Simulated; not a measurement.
# Cs4Si2As4, a composed functional: a self-consistent calculation at fixed positions

Program: an electronic-structure code (development build), plane waves with its own PAW datasets. The cell matches entry 1008523 of the Crystallography Open Database, at 1.019 times its volume per atom.

## Input

Lengths are in Å, energies in eV and positions fractional. Keys for the starting density, mixing and convergence are left out.

```yaml
crystal:
  lattice:
    - [0.0, 0.0, 6.460581]
    - [7.258091, -3.809428, 3.230291]
    - [7.258091, 3.809428, -3.230291]
  atoms:
    - { symbol: Cs, position: [0.3356, 0.0173, 0.6885] }
    - { symbol: Cs, position: [0.6644, 0.9827, 0.3115] }
    - { symbol: Cs, position: [0.1644, 0.6885, 0.0173] }
    - { symbol: Cs, position: [0.8356, 0.3115, 0.9827] }
    - { symbol: Si, position: [0.25, 0.5, 0.5] }
    - { symbol: Si, position: [0.75, 0.5, 0.5] }
    - { symbol: As, position: [0.3458, 0.7452, 0.4368] }
    - { symbol: As, position: [0.6542, 0.2548, 0.5632] }
    - { symbol: As, position: [0.1542, 0.4368, 0.7452] }
    - { symbol: As, position: [0.8458, 0.5632, 0.2548] }
kpoints:
  mp_grid: { grid: [4, 3, 3], shift: [0.0, 0.0, 0.0] }
magnetization:
  spin_polarized: false
scf:
  occupations: { method: gaussian, width: 0.0109 }
  lower_state_search: "off"
hamiltonian:
  pseudopotentials: { kind: paw }
  xc: { exchange: { pbe: 0.44, rpw86: 0.56 }, correlation: pbe }
basis:
  ecutwfc: 420
```

## Result

- Free energy: -43592.8881 eV per cell, -4359.2888 eV per atom (its zero depends on the PAW datasets)
- Energy extrapolated to zero smearing: -43592.8881 eV per cell
- Valence electrons: 104
- k-points at the start of the run: 14
- Spin: not polarised

Electrons near each atom are the smooth valence density's integral over a sphere (radii in Å: Cs 1.40, Si 1.40, As 1.40). The spheres may overlap, only waves up to 11 Å⁻¹ are summed, and the values aren't ionic charges.

| Atom | Electrons |
|---|---|
| Cs 1 | 6.69 |
| Cs 2 | 6.69 |
| Cs 3 | 6.69 |
| Cs 4 | 6.69 |
| Si 5 | 3.48 |
| Si 6 | 3.48 |
| As 7 | 14.17 |
| As 8 | 14.17 |
| As 9 | 14.17 |
| As 10 | 14.17 |

Long-wave Fourier components of the smooth valence density, as its integral over the cell times exp(-iG·r), in electrons:

| h k l | d, Å | Re | Im |
|---|---|---|---|
| 0 1 1 | 7.258 | 21.8 | 0.00 |
| 0 0 1 | 6.746 | -23.9 | 0.00 |
| 0 1 0 | 6.746 | -23.9 | 0.00 |
| 0 1 2 | 4.085 | -8.85 | 0.00 |
| 0 2 1 | 4.085 | -8.85 | 0.00 |
| 1 0 -2 | 4.077 | -20.3 | 0.00 |
| 1 1 1 | 4.077 | -20.3 | 0.00 |
| 1 2 0 | 4.077 | 20.3 | 0.00 |
| 1 -1 -1 | 4.077 | 20.3 | 0.00 |
| 0 1 -1 | 3.809 | -21.5 | 0.00 |
| 0 2 2 | 3.629 | -40.5 | 0.00 |
| 0 0 2 | 3.373 | -2.04 | 0.00 |
| 0 2 0 | 3.373 | -2.04 | 0.00 |
| 2 1 -1 | 3.230 | 54.2 | 0.00 |

This state isn't known to be the ground state.
